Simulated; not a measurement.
# Mg2Sc2, r2SCAN: a self-consistent calculation at fixed positions

Program: an electronic-structure code (development build), plane waves with its own PAW datasets. The cell is a known structure type with other elements put in, at an estimated volume. It was generated, and needn't be a real material.

## Input

Lengths are in Å, energies in eV and positions fractional. Keys for the starting density, mixing and convergence are left out.

```yaml
crystal:
  lattice:
    - [1.936111, 3.353442, 0.0]
    - [-1.936111, 3.353442, 0.0]
    - [0.0, 0.0, 6.319508]
  atoms:
    - { symbol: Mg, position: [0.66667, 0.66666, 0.0] }
    - { symbol: Mg, position: [0.33334, 0.33333, 0.5] }
    - { symbol: Sc, position: [0.66667, 0.66666, 0.375] }
    - { symbol: Sc, position: [0.33334, 0.33333, 0.875] }
kpoints:
  mp_grid: { grid: [5, 5, 3], shift: [0.0, 0.0, 0.0] }
magnetization:
  spin_polarized: false
scf:
  occupations: { method: fermi_dirac }
  lower_state_search: "off"
hamiltonian:
  pseudopotentials: { kind: paw }
  xc: r2scan
basis:
  ecutwfc: 500
```

## Result

- Free energy: -8124.3641 eV per cell, -2031.0910 eV per atom (its zero depends on the PAW datasets)
- Energy extrapolated to zero smearing: -8124.2805 eV per cell
- Valence electrons: 42
- k-points at the start of the run: 10
- Spin: not polarised

Electrons near each atom are the smooth valence density's integral over a sphere (radii in Å: Mg 1.40, Sc 1.40). The spheres may overlap, only waves up to 11 Å⁻¹ are summed, and the values aren't ionic charges.

| Atom | Electrons |
|---|---|
| Mg 1 | 9.50 |
| Mg 2 | 9.50 |
| Sc 3 | 9.78 |
| Sc 4 | 9.78 |

Long-wave Fourier components of the smooth valence density, as its integral over the cell times exp(-iG·r), in electrons:

| h k l | d, Å | Re | Im |
|---|---|---|---|
| 0 1 0 | 3.353 | -14.2 | 0.00 |
| 1 0 0 | 3.353 | -14.2 | 0.00 |
| 1 1 0 | 3.353 | -14.2 | 0.00 |
| 0 0 2 | 3.160 | 14.4 | 13.0 |
| 0 1 1 | 2.962 | 7.55 | 4.52 |
| 0 1 -1 | 2.962 | -7.55 | 4.52 |
| 1 0 1 | 2.962 | 7.55 | 4.52 |
| 1 0 -1 | 2.962 | -7.55 | 4.52 |
| 1 1 1 | 2.962 | -7.55 | -4.52 |
| 1 1 -1 | 2.962 | 7.55 | -4.52 |
| 0 1 2 | 2.300 | -6.14 | -4.95 |
| 0 1 -2 | 2.300 | -6.14 | 4.95 |
| 1 0 2 | 2.300 | -6.14 | -4.95 |
| 1 0 -2 | 2.300 | -6.14 | 4.95 |

This state isn't known to be the ground state.
